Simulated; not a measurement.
# Pr4Pt8, PBE: a self-consistent calculation at fixed positions

Program: an electronic-structure code (development build), plane waves with its own PAW datasets. The cell matches entry 1538203 of the Crystallography Open Database, at 0.998 times its volume per atom.

## Input

Lengths are in Å, energies in eV and positions fractional. Keys for the starting density, mixing and convergence are left out.

```yaml
crystal:
  lattice:
    - [0.0, 3.8521009, 3.8521009]
    - [3.8521009, 0.0, 3.8521009]
    - [7.7042018, 7.7042018, 0.0]
  atoms:
    - { symbol: Pr, position: [0.0, 0.0, 0.0], spin: 2.0 }
    - { symbol: Pr, position: [0.0, 0.0, 0.5], spin: 2.0 }
    - { symbol: Pr, position: [0.25, 0.25, 0.125], spin: 2.0 }
    - { symbol: Pr, position: [0.25, 0.25, 0.625], spin: 2.0 }
    - { symbol: Pt, position: [0.625, 0.625, 0.3125], spin: 0.0 }
    - { symbol: Pt, position: [0.625, 0.625, 0.8125], spin: 0.0 }
    - { symbol: Pt, position: [0.125, 0.625, 0.3125], spin: 0.0 }
    - { symbol: Pt, position: [0.125, 0.625, 0.8125], spin: 0.0 }
    - { symbol: Pt, position: [0.625, 0.625, 0.0625], spin: 0.0 }
    - { symbol: Pt, position: [0.625, 0.625, 0.5625], spin: 0.0 }
    - { symbol: Pt, position: [0.625, 0.125, 0.3125], spin: 0.0 }
    - { symbol: Pt, position: [0.625, 0.125, 0.8125], spin: 0.0 }
kpoints:
  mp_grid: { grid: [4, 4, 2], shift: [0.0, 0.0, 0.5] }
magnetization:
  spin_polarized: true
scf:
  occupations: { method: fermi_dirac }
hamiltonian:
  pseudopotentials: { kind: paw }
  xc: pbe
basis:
  ecutwfc: 420
```

## Result

- Free energy: -127935.0687 eV per cell, -10661.2557 eV per atom (its zero depends on the PAW datasets)
- Energy extrapolated to zero smearing: -127934.6662 eV per cell
- Valence electrons: 196
- k-points at the start of the run: 16 (the crystal's symmetry wasn't imposed)
- Spin: collinear
- Total spin moment of the cell: about 8.7 μB

Electrons near each atom are the smooth valence density's integral over a sphere (radii in Å: Pr 1.40, Pt 1.40). The spheres may overlap, only waves up to 11 Å⁻¹ are summed, and the values aren't ionic charges. The spin moments are the program's own, from other spheres that don't overlap.

| Atom | Electrons | Spin moment, μB |
|---|---|---|
| Pr 1 | 10.53 | 2.15 |
| Pr 2 | 10.53 | 2.14 |
| Pr 3 | 10.53 | 2.15 |
| Pr 4 | 10.53 | 2.14 |
| Pt 5 | 17.12 | -0.06 |
| Pt 6 | 17.12 | -0.06 |
| Pt 7 | 17.12 | -0.06 |
| Pt 8 | 17.12 | -0.06 |
| Pt 9 | 17.12 | -0.07 |
| Pt 10 | 17.12 | -0.07 |
| Pt 11 | 17.12 | -0.06 |
| Pt 12 | 17.12 | -0.06 |

Long-wave Fourier components of the smooth valence density, as its integral over the cell times exp(-iG·r), in electrons:

| h k l | d, Å | Re | Im |
|---|---|---|---|
| 1 0 0 | 4.448 | -23.0 | 23.0 |
| 0 0 2 | 4.448 | -22.9 | 23.0 |
| 1 1 2 | 4.448 | -23.0 | -23.0 |
| 0 1 0 | 4.448 | -23.0 | 23.0 |
| 0 1 -2 | 2.724 | 19.1 | 0.00 |
| 1 0 -2 | 2.724 | 19.1 | 0.00 |
| 1 1 4 | 2.724 | 19.1 | 0.00 |
| 1 -1 0 | 2.724 | 19.1 | 0.00 |
| 2 1 2 | 2.724 | 19.1 | 0.00 |
| 1 2 2 | 2.724 | 19.1 | 0.00 |
| 1 0 4 | 2.323 | 30.0 | 30.0 |
| 1 -1 2 | 2.323 | 30.0 | -30.0 |
| 2 0 2 | 2.323 | 30.0 | 30.0 |
| 2 1 4 | 2.323 | 30.0 | -30.0 |

This state isn't known to be the ground state. An open f shell has many self-consistent states, and a run often ends in a higher one.
